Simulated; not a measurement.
# Rh6Hf2, r2SCAN: a self-consistent calculation at fixed positions

Program: an electronic-structure code (development build), plane waves with its own PAW datasets. The cell is strained, with displaced atoms. It was generated, and needn't be a real material.

## Input

Lengths are in Å, energies in eV and positions fractional. Keys for the starting density, mixing and convergence are left out.

```yaml
crystal:
  lattice:
    - [7.686013, -0.008949, 0.002556]
    - [-0.004475, 3.839538, -0.004934]
    - [0.001278, -0.004934, 3.830072]
  atoms:
    - { symbol: Rh, position: [0.996823, 0.486272, 0.488668] }
    - { symbol: Rh, position: [0.488956, 0.480064, 0.492405] }
    - { symbol: Rh, position: [0.259694, 0.970695, 0.47259] }
    - { symbol: Rh, position: [0.753286, 0.992548, 0.512885] }
    - { symbol: Rh, position: [0.248962, 0.474489, 0.962232] }
    - { symbol: Rh, position: [0.759489, 0.507746, 0.998392] }
    - { symbol: Hf, position: [0.002288, 0.995431, 0.005019] }
    - { symbol: Hf, position: [0.493372, 0.012626, 0.996356] }
kpoints:
  mp_grid: { grid: [3, 5, 5], shift: [0.5, 0.5, 0.5] }
magnetization:
  spin_polarized: false
scf:
  occupations: { method: fermi_dirac }
  lower_state_search: "off"
hamiltonian:
  pseudopotentials: { kind: paw }
  xc: r2scan
basis:
  ecutwfc: 500
```

## Result

- Free energy: -69963.2613 eV per cell, -8745.4077 eV per atom (its zero depends on the PAW datasets)
- Energy extrapolated to zero smearing: -69963.1696 eV per cell
- Valence electrons: 154
- k-points at the start of the run: 38
- Spin: not polarised

Electrons near each atom are the smooth valence density's integral over a sphere (radii in Å: Rh 1.40, Hf 1.40). The spheres may overlap, only waves up to 11 Å⁻¹ are summed, and the values aren't ionic charges.

| Atom | Electrons |
|---|---|
| Rh 1 | 16.66 |
| Rh 2 | 16.66 |
| Rh 3 | 16.71 |
| Rh 4 | 16.59 |
| Rh 5 | 16.70 |
| Rh 6 | 16.60 |
| Hf 7 | 24.39 |
| Hf 8 | 24.40 |

Long-wave Fourier components of the smooth valence density, as its integral over the cell times exp(-iG·r), in electrons:

| h k l | d, Å | Re | Im |
|---|---|---|---|
| 1 0 0 | 7.686 | 0.46 | -2.13 |
| 2 0 0 | 3.843 | 14.5 | 6.79 |
| 0 1 0 | 3.840 | 14.6 | -2.22 |
| 0 0 1 | 3.830 | 14.4 | 0.26 |
| 1 -1 0 | 3.438 | -0.25 | -2.80 |
| 1 1 0 | 3.432 | -2.27 | 2.02 |
| 1 0 1 | 3.429 | 0.91 | -1.47 |
| 1 0 -1 | 3.427 | 1.61 | 0.82 |
| 2 -1 0 | 2.719 | 13.0 | 3.75 |
| 0 1 -1 | 2.715 | 12.8 | 0.19 |
| 2 0 1 | 2.714 | 13.2 | -4.21 |
| 2 1 0 | 2.713 | 13.0 | -4.34 |
| 2 0 -1 | 2.712 | 12.7 | 1.46 |
| 0 1 1 | 2.708 | 13.9 | -4.24 |

This state isn't known to be the ground state.
